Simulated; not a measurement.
# C2B3SiLi4, PBE: a self-consistent calculation at fixed positions

Program: an electronic-structure code (development build), plane waves with its own PAW datasets. The cell is a crystal's, with a point defect. It was generated, and needn't be a real material.

## Input

Lengths are in Å, energies in eV and positions fractional. Keys for the starting density, mixing and convergence are left out.

```yaml
crystal:
  lattice:
    - [4.344626, -0.000178, 0.002451]
    - [-0.000178, 4.34892, 0.004633]
    - [0.004208, 0.007954, 7.457909]
  atoms:
    - { symbol: C, position: [0.98679, 0.515831, 0.222418] }
    - { symbol: C, position: [0.495651, 0.991268, 0.779036] }
    - { symbol: B, position: [0.2486, 0.515166, 0.05913] }
    - { symbol: Si, position: [0.489862, 0.741605, 0.938569] }
    - { symbol: B, position: [0.750238, 0.505886, 0.055673] }
    - { symbol: B, position: [0.489834, 0.232463, 0.952887] }
    - { symbol: Li, position: [0.015372, 0.025311, 0.506775] }
    - { symbol: Li, position: [0.492709, 0.509769, 0.505152] }
    - { symbol: Li, position: [0.507427, 0.989652, 0.216787] }
    - { symbol: Li, position: [0.005572, 0.499909, 0.77749] }
kpoints:
  mp_grid: { grid: [4, 4, 3], shift: [0.5, 0.5, 0.5] }
magnetization:
  spin_polarized: false
scf:
  occupations: { method: fermi_dirac, width: 0.0676 }
  lower_state_search: "off"
hamiltonian:
  pseudopotentials: { kind: paw }
  xc: pbe
total_charge: -2
basis:
  ecutwfc: 420
```

## Result

- Free energy: -2408.1706 eV per cell, -240.8171 eV per atom (its zero depends on the PAW datasets)
- Energy extrapolated to zero smearing: -2408.1289 eV per cell
- Valence electrons: 35
- k-points at the start of the run: 24
- Spin: not polarised

Electrons near each atom are the smooth valence density's integral over a sphere (radii in Å: C 1.06, B 1.15, Si 1.40, Li 1.40). The spheres may overlap, only waves up to 11 Å⁻¹ are summed, and the values aren't ionic charges.

| Atom | Electrons |
|---|---|
| C 1 | 3.74 |
| C 2 | 4.00 |
| B 3 | 3.49 |
| Si 4 | 5.52 |
| B 5 | 3.48 |
| B 6 | 3.30 |
| Li 7 | 2.56 |
| Li 8 | 2.50 |
| Li 9 | 2.89 |
| Li 10 | 2.82 |

Long-wave Fourier components of the smooth valence density, as its integral over the cell times exp(-iG·r), in electrons:

| h k l | d, Å | Re | Im |
|---|---|---|---|
| 0 0 1 | 7.458 | 7.62 | 0.35 |
| 0 1 0 | 4.349 | -3.99 | 0.89 |
| 1 0 0 | 4.345 | -4.30 | -0.40 |
| 0 1 1 | 3.760 | -3.13 | 3.62 |
| 1 0 1 | 3.756 | -3.12 | -2.82 |
| 0 1 -1 | 3.753 | -3.50 | -2.57 |
| 1 0 -1 | 3.752 | -4.19 | 3.03 |
| 0 0 2 | 3.729 | 0.57 | -0.59 |
| 1 -1 0 | 3.074 | -5.21 | -0.02 |
| 1 1 0 | 3.074 | -5.13 | -0.39 |
| 1 1 1 | 2.844 | -4.66 | 0.71 |
| 1 -1 -1 | 2.843 | -4.66 | -0.60 |
| 1 -1 1 | 2.841 | -5.26 | -0.58 |
| 1 1 -1 | 2.839 | -4.94 | 0.72 |

This state isn't known to be the ground state.
